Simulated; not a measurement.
# K6Br6Mn4Cl8, a composed functional: a self-consistent calculation at fixed positions

Program: an electronic-structure code (development build), plane waves with its own PAW datasets. The cell is a stack of two films. It was generated, and needn't be a real material.

## Input

Lengths are in Å, energies in eV and positions fractional. Keys for the starting density, mixing and convergence are left out.

```yaml
crystal:
  lattice:
    - [4.200557, -0.03809, -0.049661]
    - [-2.067286, -3.66636, -0.028995]
    - [-0.602801, 0.754432, 51.210529]
  atoms:
    - { symbol: K, position: [0.44044, 0.986365, 0.184186] }
    - { symbol: K, position: [0.461392, 0.896147, 0.487012] }
    - { symbol: K, position: [0.42759, 0.019069, 0.280064] }
    - { symbol: K, position: [0.428202, 0.980802, 0.588243] }
    - { symbol: K, position: [0.441855, 0.949423, 0.071333] }
    - { symbol: K, position: [0.425941, 0.905229, 0.38196] }
    - { symbol: Br, position: [0.80711, 0.63067, 0.231567] }
    - { symbol: Br, position: [0.812061, 0.677227, 0.535918] }
    - { symbol: Br, position: [0.730232, 0.605186, 0.025754] }
    - { symbol: Br, position: [0.759122, 0.613069, 0.331406] }
    - { symbol: Br, position: [0.721564, 0.577915, 0.125825] }
    - { symbol: Br, position: [0.793522, 0.575859, 0.433291] }
    - { symbol: Mn, position: [0.132018, 0.032652, 0.662902] }
    - { symbol: Mn, position: [0.515865, 0.773169, 0.758178] }
    - { symbol: Mn, position: [0.951538, 0.435013, 0.854935] }
    - { symbol: Mn, position: [0.224763, 0.184755, 0.945319] }
    - { symbol: Cl, position: [0.880818, 0.542562, 0.649104] }
    - { symbol: Cl, position: [0.253173, 0.075103, 0.739481] }
    - { symbol: Cl, position: [0.558175, 0.733479, 0.83175] }
    - { symbol: Cl, position: [0.899223, 0.44178, 0.929948] }
    - { symbol: Cl, position: [0.497111, 0.746407, 0.695292] }
    - { symbol: Cl, position: [0.925934, 0.488008, 0.789347] }
    - { symbol: Cl, position: [0.227669, 0.080902, 0.875452] }
    - { symbol: Cl, position: [0.518181, 0.773111, 0.976201] }
kpoints:
  mp_grid: { grid: [5, 5, 1], shift: [0.0, 0.5, 0.0] }
magnetization:
  spin_polarized: false
scf:
  occupations: { method: gaussian, width: 0.0299 }
  lower_state_search: "off"
hamiltonian:
  pseudopotentials: { kind: paw }
  xc: { exchange: rpw86, correlation: pbe }
basis:
  ecutwfc: 420
```

## Result

- Free energy: -50705.8114 eV per cell, -2112.7421 eV per atom (its zero depends on the PAW datasets)
- Energy extrapolated to zero smearing: -50705.8005 eV per cell
- Valence electrons: 212
- k-points at the start of the run: 13
- Spin: not polarised

Electrons near each atom are the smooth valence density's integral over a sphere (radii in Å: K 1.40, Br 1.40, Mn 1.40, Cl 1.28). The spheres may overlap, only waves up to 11 Å⁻¹ are summed, and the values aren't ionic charges.

| Atom | Electrons |
|---|---|
| K 1 | 7.78 |
| K 2 | 7.79 |
| K 3 | 7.79 |
| K 4 | 7.79 |
| K 5 | 7.80 |
| K 6 | 7.79 |
| Br 7 | 6.05 |
| Br 8 | 6.03 |
| Br 9 | 5.95 |
| Br 10 | 6.03 |
| Br 11 | 5.98 |
| Br 12 | 6.02 |
| Mn 13 | 14.46 |
| Mn 14 | 13.84 |
| Mn 15 | 13.81 |
| Mn 16 | 13.90 |
| Cl 17 | 6.47 |
| Cl 18 | 6.18 |
| Cl 19 | 6.12 |
| Cl 20 | 6.20 |
| Cl 21 | 6.09 |
| Cl 22 | 6.08 |
| Cl 23 | 6.14 |
| Cl 24 | 6.04 |

Long-wave Fourier components of the smooth valence density, as its integral over the cell times exp(-iG·r), in electrons:

| h k l | d, Å | Re | Im |
|---|---|---|---|
| 0 0 1 | 51.184 | 15.5 | 42.2 |
| 0 0 2 | 25.592 | -15.0 | 13.2 |
| 0 0 3 | 17.061 | 6.06 | 3.87 |
| 0 0 4 | 12.796 | -0.48 | 13.5 |
| 0 0 5 | 10.237 | -5.87 | -1.82 |
| 0 0 6 | 8.531 | 4.29 | 4.08 |
| 0 0 7 | 7.312 | -11.6 | 11.1 |
| 0 0 8 | 6.398 | -1.13 | 0.97 |
| 0 0 9 | 5.687 | -6.01 | 27.2 |
| 0 0 10 | 5.118 | -42.1 | 23.3 |
| 0 0 11 | 4.653 | -32.1 | -41.4 |
| 0 0 12 | 4.265 | 14.1 | -25.9 |
| 0 0 13 | 3.937 | -3.28 | 0.31 |
| 0 1 0 | 3.684 | 17.3 | 26.8 |

This state isn't known to be the ground state.
